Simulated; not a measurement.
# Ta2H, a composed functional: a self-consistent calculation at fixed positions

Program: an electronic-structure code (development build), plane waves with its own PAW datasets. The cell is a known structure type with other elements put in, then strained and with its atoms displaced. It was generated, and needn't be a real material.

## Input

Lengths are in Å, energies in eV and positions fractional. Keys for the starting density, mixing and convergence are left out.

```yaml
crystal:
  lattice:
    - [2.414303, 1.726218, 0.00949]
    - [2.335878, -1.609626, -0.053803]
    - [0.499392, -0.082487, -4.83874]
  atoms:
    - { symbol: Ta, position: [0.987259, 0.011547, 0.996524] }
    - { symbol: Ta, position: [0.494156, 0.531816, 0.48703] }
    - { symbol: H, position: [0.789727, 0.7859, 0.733764] }
kpoints:
  mp_grid: { grid: [6, 7, 4], shift: [0.5, 0.5, 0.0] }
magnetization:
  spin_polarized: false
scf:
  occupations: { method: fermi_dirac }
  lower_state_search: "off"
hamiltonian:
  pseudopotentials: { kind: paw }
  xc: { exchange: { slater: 0.76, pbe: 0.24 }, correlation: pbe }
basis:
  ecutwfc: 420
```

## Result

- Free energy: -19371.7826 eV per cell, -6457.2609 eV per atom (its zero depends on the PAW datasets)
- Energy extrapolated to zero smearing: -19371.7585 eV per cell
- Valence electrons: 27
- k-points at the start of the run: 84
- Spin: not polarised

Electrons near each atom are the smooth valence density's integral over a sphere (radii in Å: Ta 1.40, H 0.66). The spheres may overlap, only waves up to 11 Å⁻¹ are summed, and the values aren't ionic charges.

| Atom | Electrons |
|---|---|
| Ta 1 | 11.41 |
| Ta 2 | 11.36 |
| H 3 | 0.76 |

Long-wave Fourier components of the smooth valence density, as its integral over the cell times exp(-iG·r), in electrons:

| h k l | d, Å | Re | Im |
|---|---|---|---|
| 0 0 1 | 4.831 | -0.04 | 0.20 |
| 1 0 0 | 2.790 | 0.14 | 0.84 |
| 0 1 0 | 2.656 | 0.23 | 1.25 |
| 1 0 1 | 2.453 | 9.31 | 1.17 |
| 0 1 1 | 2.427 | 9.14 | -0.74 |
| 0 0 2 | 2.416 | 9.08 | 0.90 |
| 1 0 -1 | 2.381 | 9.92 | -0.10 |
| 1 1 0 | 2.358 | 8.72 | -0.47 |
| 0 1 -1 | 2.240 | 8.69 | -1.71 |
| 1 1 1 | 2.220 | -0.17 | 0.09 |
| 1 1 -1 | 2.030 | 0.35 | 1.12 |
| 0 1 2 | 1.878 | -0.03 | -0.33 |
| 1 0 2 | 1.858 | 0.00 | -0.55 |
| 1 0 -2 | 1.796 | -0.12 | 0.08 |

This state isn't known to be the ground state.
